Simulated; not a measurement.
# Zn2Te2Ca, a composed functional: a self-consistent calculation at fixed positions

Program: an electronic-structure code (development build), plane waves with its own PAW datasets. The cell is a known structure type with other elements put in, at an estimated volume, with no exact symmetry. It was generated, and needn't be a real material.

## Input

Lengths are in Å, energies in eV and positions fractional. Keys for the starting density, mixing and convergence are left out.

```yaml
crystal:
  lattice:
    - [2.2245678, 3.92222451, -0.06527847]
    - [-2.44055265, 4.04692332, -0.17929803]
    - [0.19302504, -0.23905029, 7.58278191]
  atoms:
    - { symbol: Zn, position: [0.349806, 0.297185, 0.623076] }
    - { symbol: Zn, position: [0.623868, 0.66594, 0.352417] }
    - { symbol: Te, position: [0.322961, 0.348852, 0.262219] }
    - { symbol: Te, position: [0.675049, 0.67362, 0.727171] }
    - { symbol: Ca, position: [0.001322, 0.041615, 0.008581] }
kpoints:
  mp_grid: { grid: [5, 5, 3], shift: [0.5, 0.5, 0.0] }
magnetization:
  spin_polarized: false
scf:
  occupations: { method: fermi_dirac, width: 0.0491 }
  lower_state_search: "off"
hamiltonian:
  pseudopotentials: { kind: paw }
  xc:
    exchange: { pbe: { weight: 1.0, kappa: 0.966, mu: 0.27 } }
    correlation: pbesol
basis:
  ecutwfc: 420
```

## Result

- Free energy: -22610.6790 eV per cell, -4522.1358 eV per atom (its zero depends on the PAW datasets)
- Energy extrapolated to zero smearing: -22610.6675 eV per cell
- Valence electrons: 66
- k-points at the start of the run: 38
- Spin: not polarised

Electrons near each atom are the smooth valence density's integral over a sphere (radii in Å: Zn 1.40, Te 1.40, Ca 1.40). The spheres may overlap, only waves up to 11 Å⁻¹ are summed, and the values aren't ionic charges.

| Atom | Electrons |
|---|---|
| Zn 1 | 11.15 |
| Zn 2 | 11.23 |
| Te 3 | 14.23 |
| Te 4 | 14.15 |
| Ca 5 | 8.36 |

Long-wave Fourier components of the smooth valence density, as its integral over the cell times exp(-iG·r), in electrons:

| h k l | d, Å | Re | Im |
|---|---|---|---|
| 0 0 1 | 7.566 | -9.17 | -1.72 |
| 0 1 0 | 4.111 | -13.3 | -1.81 |
| 1 1 0 | 3.975 | -13.8 | -2.68 |
| 1 0 0 | 3.930 | -16.0 | -1.15 |
| 0 0 2 | 3.783 | -17.8 | -2.57 |
| 0 1 -1 | 3.728 | 18.4 | -3.73 |
| 1 1 -1 | 3.609 | 6.86 | 2.45 |
| 0 1 1 | 3.506 | 6.15 | 1.99 |
| 1 0 1 | 3.502 | 6.36 | 1.79 |
| 1 0 -1 | 3.473 | 23.5 | -0.28 |
| 1 1 1 | 3.435 | 17.9 | -4.49 |
| 0 1 -2 | 2.891 | 27.1 | -2.23 |
| 1 1 -2 | 2.826 | 3.92 | -3.08 |
| 1 0 2 | 2.740 | 5.61 | -2.31 |

This state isn't known to be the ground state.
